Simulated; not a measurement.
# HfSe3, a composed functional: a self-consistent calculation at fixed positions

Program: an electronic-structure code (development build), plane waves with its own PAW datasets. The system is an isolated atom, molecule or cluster in a periodic box.

## Input

Lengths are in Å, energies in eV and positions fractional. Keys for the starting density, mixing and convergence are left out.

```yaml
crystal:
  lattice:
    - [14.167795, 0.0, 0.0]
    - [0.0, 15.119789, 0.0]
    - [0.0, 0.0, 15.083933]
  atoms:
    - { symbol: Hf, position: [0.584957253, 0.482415111, 0.465124681] }
    - { symbol: Se, position: [0.415042747, 0.426247532, 0.389834713] }
    - { symbol: Se, position: [0.582070685, 0.388910233, 0.610165287] }
    - { symbol: Se, position: [0.498665433, 0.611089767, 0.537702756] }
kpoints:
  mp_grid: { grid: [1, 1, 1], shift: [0.0, 0.0, 0.0] }
magnetization:
  spin_polarized: false
scf:
  occupations: { method: fermi_dirac }
  lower_state_search: "off"
hamiltonian:
  pseudopotentials: { kind: paw }
  xc: { exchange: { b88: 0.81, pbe: 0.19 }, correlation: vwn5 }
basis:
  ecutwfc: 420
```

## Result

- Free energy: -32385.3877 eV per cell, -8096.3469 eV per atom (its zero depends on the PAW datasets)
- Energy extrapolated to zero smearing: -32385.2297 eV per cell
- Valence electrons: 74
- k-points at the start of the run: 1
- Spin: not polarised

Electrons near each atom are the smooth valence density's integral over a sphere (radii in Å: Hf 1.40, Se 1.40). The spheres may overlap, only waves up to 11 Å⁻¹ are summed, and the values aren't ionic charges.

| Atom | Electrons |
|---|---|
| Hf 1 | 23.80 |
| Se 2 | 14.69 |
| Se 3 | 14.79 |
| Se 4 | 14.81 |

Long-wave Fourier components of the smooth valence density, as its integral over the cell times exp(-iG·r), in electrons:

| h k l | d, Å | Re | Im |
|---|---|---|---|
| 0 1 0 | 15.120 | -63.3 | -9.88 |
| 0 0 1 | 15.084 | -64.2 | -1.62 |
| 1 0 0 | 14.168 | -64.8 | 12.2 |
| 0 1 1 | 10.679 | 54.3 | 9.68 |
| 0 1 -1 | 10.679 | 56.3 | 2.33 |
| 1 1 0 | 10.338 | 58.1 | -3.94 |
| 1 -1 0 | 10.338 | 52.4 | -18.0 |
| 1 0 1 | 10.327 | 49.1 | -10.9 |
| 1 0 -1 | 10.327 | 63.8 | -12.6 |
| 1 1 1 | 8.528 | -44.1 | 9.27 |
| 1 1 -1 | 8.528 | -57.5 | 4.69 |
| 1 -1 1 | 8.528 | -41.5 | 6.84 |
| 1 -1 -1 | 8.528 | -50.4 | 22.3 |
| 0 2 0 | 7.560 | 37.3 | 17.2 |

This state isn't known to be the ground state.
